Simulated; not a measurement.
# SnF2N2H4, PBE: a self-consistent calculation at fixed positions

Program: an electronic-structure code (development build), plane waves with its own PAW datasets. The cell is strained, with displaced atoms. It was generated, and needn't be a real material.

## Input

Lengths are in Å, energies in eV and positions fractional. Keys for the starting density, mixing and convergence are left out.

```yaml
crystal:
  lattice:
    - [0.027524, 3.211152, -0.004155]
    - [5.236961, -1.560279, 0.119782]
    - [1.233865, 0.017771, -5.017666]
  atoms:
    - { symbol: Sn, position: [0.004524, 0.010055, 0.005245] }
    - { symbol: F, position: [0.894384, 0.769315, 0.75735] }
    - { symbol: F, position: [0.121349, 0.242803, 0.229026] }
    - { symbol: "N", position: [0.597741, 0.215204, 0.758909] }
    - { symbol: "N", position: [0.38012, 0.782182, 0.2249] }
    - { symbol: H, position: [0.617675, 0.227046, 0.569009] }
    - { symbol: H, position: [0.396132, 0.769551, 0.452745] }
    - { symbol: H, position: [0.708732, 0.401422, 0.770213] }
    - { symbol: H, position: [0.294375, 0.592611, 0.22009] }
kpoints:
  mp_grid: { grid: [6, 4, 4], shift: [0.0, 0.0, 0.0] }
magnetization:
  spin_polarized: false
scf:
  occupations: { method: fermi_dirac }
  lower_state_search: "off"
hamiltonian:
  pseudopotentials: { kind: paw }
  xc: pbe
basis:
  ecutwfc: 420
```

## Result

- Free energy: -8474.6499 eV per cell, -941.6278 eV per atom (its zero depends on the PAW datasets)
- Energy extrapolated to zero smearing: -8474.6499 eV per cell
- Valence electrons: 42
- k-points at the start of the run: 52
- Spin: not polarised

Electrons near each atom are the smooth valence density's integral over a sphere (radii in Å: Sn 1.40, F 0.96, N 1.02, H 0.66). The spheres may overlap, only waves up to 11 Å⁻¹ are summed, and the values aren't ionic charges.

| Atom | Electrons |
|---|---|
| Sn 1 | 12.88 |
| F 2 | 6.73 |
| F 3 | 6.79 |
| N 4 | 5.42 |
| N 5 | 5.24 |
| H 6 | 1.04 |
| H 7 | 0.71 |
| H 8 | 1.00 |
| H 9 | 0.99 |

Long-wave Fourier components of the smooth valence density, as its integral over the cell times exp(-iG·r), in electrons:

| h k l | d, Å | Re | Im |
|---|---|---|---|
| 0 1 0 | 5.126 | 13.0 | -0.71 |
| 0 0 1 | 5.044 | 11.9 | -0.10 |
| 0 1 1 | 4.063 | 6.87 | -0.48 |
| 0 1 -1 | 3.259 | 11.5 | -0.91 |
| 1 0 0 | 3.078 | 10.0 | -0.95 |
| 1 -1 0 | 3.050 | 9.46 | -0.13 |
| 1 0 1 | 2.711 | -3.73 | -1.06 |
| 1 -1 -1 | 2.684 | -4.22 | 0.91 |
| 0 2 0 | 2.563 | -8.99 | -0.25 |
| 1 0 -1 | 2.551 | 19.1 | -0.54 |
| 1 -1 1 | 2.542 | 19.4 | 0.51 |
| 0 0 2 | 2.522 | -8.84 | -2.02 |
| 0 2 1 | 2.516 | 6.34 | -1.02 |
| 0 1 2 | 2.487 | 4.67 | -0.83 |

This state isn't known to be the ground state.
